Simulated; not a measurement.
# S4Nb2Sn2, r2SCAN: a self-consistent calculation at fixed positions

Program: an electronic-structure code (development build), plane waves with its own PAW datasets. The cell is a slab in vacuum. It was generated, and needn't be a real material.

## Input

Lengths are in Å, energies in eV and positions fractional. Keys for the starting density, mixing and convergence are left out.

```yaml
crystal:
  lattice:
    - [3.313374, 0.0, 0.0]
    - [-1.708053, -2.930078, 0.0]
    - [0.0, 0.0, 31.81088697]
  atoms:
    - { symbol: S, position: [0.124075, 0.898258, 0.54453856] }
    - { symbol: S, position: [0.019328, 0.005773, 0.26720412] }
    - { symbol: S, position: [0.899565, 0.889668, 0.65528972] }
    - { symbol: S, position: [0.047152, 0.969795, 0.36559126] }
    - { symbol: Nb, position: [0.690618, 0.227769, 0.59890536] }
    - { symbol: Nb, position: [0.43159, 0.651963, 0.32289752] }
    - { symbol: Sn, position: [0.032008, 0.961855, 0.45277761] }
    - { symbol: Sn, position: [0.960038, 0.851568, 0.73279588] }
kpoints:
  mp_grid: { grid: [6, 6, 1], shift: [0.5, 0.5, 0.0] }
magnetization:
  spin_polarized: false
scf:
  occupations: { method: fermi_dirac }
  lower_state_search: "off"
hamiltonian:
  pseudopotentials: { kind: paw }
  xc: r2scan
efield:
  axis: 3
  dipole_correction: true
  amplitude: -0.062
basis:
  ecutwfc: 500
```

## Result

- Free energy: -24833.0214 eV per cell, -3104.1277 eV per atom (its zero depends on the PAW datasets)
- Energy extrapolated to zero smearing: -24832.9599 eV per cell
- Valence electrons: 78
- k-points at the start of the run: 18
- Spin: not polarised

Electrons near each atom are the smooth valence density's integral over a sphere (radii in Å: S 1.32, Nb 1.40, Sn 1.40). The spheres may overlap, only waves up to 11 Å⁻¹ are summed, and the values aren't ionic charges.

| Atom | Electrons |
|---|---|
| S 1 | 5.38 |
| S 2 | 5.27 |
| S 3 | 5.46 |
| S 4 | 5.74 |
| Nb 5 | 11.24 |
| Nb 6 | 11.56 |
| Sn 7 | 12.06 |
| Sn 8 | 12.15 |

Long-wave Fourier components of the smooth valence density, as its integral over the cell times exp(-iG·r), in electrons:

| h k l | d, Å | Re | Im |
|---|---|---|---|
| 0 0 1 | 31.811 | -44.7 | 1.91 |
| 0 0 2 | 15.905 | -9.26 | 1.25 |
| 0 0 3 | 10.604 | 19.5 | -1.26 |
| 0 0 4 | 7.953 | 2.24 | -5.84 |
| 0 0 5 | 6.362 | -6.46 | 6.11 |
| 0 0 6 | 5.302 | -8.92 | 9.60 |
| 0 0 7 | 4.544 | 12.2 | -24.8 |
| 0 0 8 | 3.976 | -2.33 | 19.3 |
| 0 0 9 | 3.534 | 2.98 | -0.61 |
| 0 0 10 | 3.181 | -13.0 | -7.67 |
| 0 1 0 | 2.930 | 18.4 | 10.6 |
| 0 1 1 | 2.918 | -10.4 | 1.93 |
| 0 1 -1 | 2.918 | -13.1 | -6.38 |
| 1 -1 0 | 2.906 | 15.6 | -7.32 |

This state isn't known to be the ground state.
